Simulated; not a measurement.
# Sn2Ni2U2, PBE +U: a self-consistent calculation at fixed positions

Program: an electronic-structure code (development build), plane waves with its own PAW datasets. The cell matches entry 1538069 of the Crystallography Open Database, at 1.016 times its volume per atom.

## Input

Lengths are in Å, energies in eV and positions fractional. Keys for the starting density, mixing and convergence are left out.

```yaml
crystal:
  lattice:
    - [0.0, 3.2205267, 3.2205267]
    - [3.2205267, 0.0, 3.2205267]
    - [6.4410534, 6.4410534, 0.0]
  atoms:
    - { symbol: Sn, position: [0.5, 0.5, 0.25] }
    - { symbol: Sn, position: [0.5, 0.5, 0.75] }
    - { symbol: Ni, position: [0.0, 0.0, 0.0] }
    - { symbol: Ni, position: [0.0, 0.0, 0.5] }
    - { symbol: U, position: [0.25, 0.25, 0.125] }
    - { symbol: U, position: [0.25, 0.25, 0.625] }
kpoints:
  mp_grid: { grid: [5, 5, 3], shift: [0.0, 0.0, 0.5] }
magnetization:
  spin_polarized: true
scf:
  occupations: { method: fermi_dirac }
hamiltonian:
  pseudopotentials: { kind: paw }
  xc: pbe
  hubbard:
    projectors: all-electron-ortho-atomic
    sites:
      - { species: Ni, l: d, u_eff: 2.41 }
      - { species: U, l: f, u_eff: 3.0 }
basis:
  ecutwfc: 420
```

## Result

- Free energy: -51898.3536 eV per cell, -8649.7256 eV per atom (its zero depends on the PAW datasets)
- Energy extrapolated to zero smearing: -51898.2774 eV per cell
- Valence electrons: 92
- k-points at the start of the run: 38 (the crystal's symmetry wasn't imposed)
- Spin: collinear
- Total spin moment of the cell: about 0.0 μB

Electrons near each atom are the smooth valence density's integral over a sphere (radii in Å: Sn 1.40, Ni 1.38, U 1.40). The spheres may overlap, only waves up to 11 Å⁻¹ are summed, and the values aren't ionic charges. The spin moments are the program's own, from other spheres that don't overlap.

| Atom | Electrons | Spin moment, μB |
|---|---|---|
| Sn 1 | 12.67 | 0.01 |
| Sn 2 | 12.67 | -0.01 |
| Ni 3 | 17.59 | -0.07 |
| Ni 4 | 17.59 | 0.07 |
| U 5 | 11.09 | 1.92 |
| U 6 | 11.09 | -1.92 |

Long-wave Fourier components of the smooth valence density, as the integral over the cell of the density times exp(-iG·r), in electrons:

| h k l | d, Å | Re | Im |
|---|---|---|---|
| 0 0 2 | 3.719 | 10.6 | -14.6 |
| 0 1 0 | 3.719 | 10.6 | -14.6 |
| 1 0 0 | 3.719 | 10.6 | -14.6 |
| 1 1 2 | 3.719 | 10.6 | 14.6 |
| 0 1 2 | 3.220 | 33.4 | 0.00 |
| 1 0 2 | 3.220 | 33.4 | 0.00 |
| 1 1 0 | 3.220 | 33.4 | 0.00 |
| 0 1 -1 | 2.955 | 0.01 | -0.02 |
| 1 0 -1 | 2.955 | -0.01 | 0.02 |
| 0 1 -2 | 2.277 | 41.5 | 0.00 |
| 1 0 -2 | 2.277 | 41.5 | 0.00 |
| 1 1 4 | 2.277 | 41.5 | 0.00 |
| 1 2 2 | 2.277 | 41.5 | 0.00 |
| 1 -1 0 | 2.277 | 41.5 | 0.00 |

This state isn't known to be the ground state. An open f shell has many self-consistent states, and a run often ends in a higher one.
